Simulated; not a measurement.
# BiKF6Cs2, r2SCAN: a self-consistent calculation at fixed positions

Program: an electronic-structure code (development build), plane waves with its own PAW datasets. The cell is disordered. It was generated, and needn't be a real material.

## Input

Lengths are in Å, energies in eV and positions fractional. Keys for the starting density, mixing and convergence are left out.

```yaml
crystal:
  lattice:
    - [7.345284, 1.433064, -1.547452]
    - [0.637494, 5.234989, -1.133488]
    - [0.348822, -0.111807, 6.043176]
  atoms:
    - { symbol: Bi, position: [0.256383, 0.371916, 0.422365] }
    - { symbol: K, position: [0.278637, 0.33899, 0.920646] }
    - { symbol: F, position: [0.953988, 0.662072, 0.771994] }
    - { symbol: F, position: [0.586429, 0.822247, 0.481732] }
    - { symbol: F, position: [0.635335, 0.052802, 0.717211] }
    - { symbol: F, position: [0.352238, 0.856594, 0.384735] }
    - { symbol: F, position: [0.508378, 0.078154, 0.229892] }
    - { symbol: F, position: [0.415182, 0.819808, 0.749933] }
    - { symbol: Cs, position: [0.96205, 0.026834, 0.486442] }
    - { symbol: Cs, position: [0.722001, 0.532462, 0.040121] }
kpoints:
  mp_grid: { grid: [3, 4, 3], shift: [0.5, 0.0, 0.5] }
magnetization:
  spin_polarized: false
scf:
  occupations: { method: fermi_dirac }
  lower_state_search: "off"
hamiltonian:
  pseudopotentials: { kind: paw }
  xc: r2scan
basis:
  ecutwfc: 500
```

## Result

- Free energy: -30180.0312 eV per cell, -3018.0031 eV per atom (its zero depends on the PAW datasets)
- Energy extrapolated to zero smearing: -30179.9251 eV per cell
- Valence electrons: 84
- k-points at the start of the run: 19
- Spin: not polarised

Electrons near each atom are the smooth valence density's integral over a sphere (radii in Å: Bi 1.40, K 1.40, F 0.96, Cs 1.40). The spheres may overlap, only waves up to 11 Å⁻¹ are summed, and the values aren't ionic charges.

| Atom | Electrons |
|---|---|
| Bi 1 | 12.56 |
| K 2 | 7.90 |
| F 3 | 6.66 |
| F 4 | 6.53 |
| F 5 | 6.57 |
| F 6 | 6.61 |
| F 7 | 6.66 |
| F 8 | 6.64 |
| Cs 9 | 6.68 |
| Cs 10 | 6.68 |

Long-wave Fourier components of the smooth valence density, as the integral over the cell of the density times exp(-iG·r), in electrons:

| h k l | d, Å | Re | Im |
|---|---|---|---|
| 1 0 0 | 7.168 | -16.8 | -9.92 |
| 0 0 1 | 5.885 | -15.4 | 4.03 |
| 0 1 0 | 4.991 | 6.50 | 3.53 |
| 1 1 0 | 4.884 | -23.5 | 4.94 |
| 1 0 -1 | 4.744 | 8.65 | 2.38 |
| 1 0 1 | 4.375 | -3.82 | 12.4 |
| 1 1 -1 | 4.285 | 4.67 | 0.45 |
| 0 1 -1 | 4.204 | -3.69 | -4.08 |
| 1 -1 0 | 3.597 | -5.20 | 9.68 |
| 2 0 0 | 3.584 | -0.81 | 5.76 |
| 0 1 1 | 3.503 | -19.2 | -5.84 |
| 2 1 0 | 3.479 | 12.4 | 12.4 |
| 1 1 1 | 3.387 | -3.44 | 0.19 |
| 2 1 -1 | 3.310 | -0.38 | 11.8 |

This state isn't known to be the ground state.
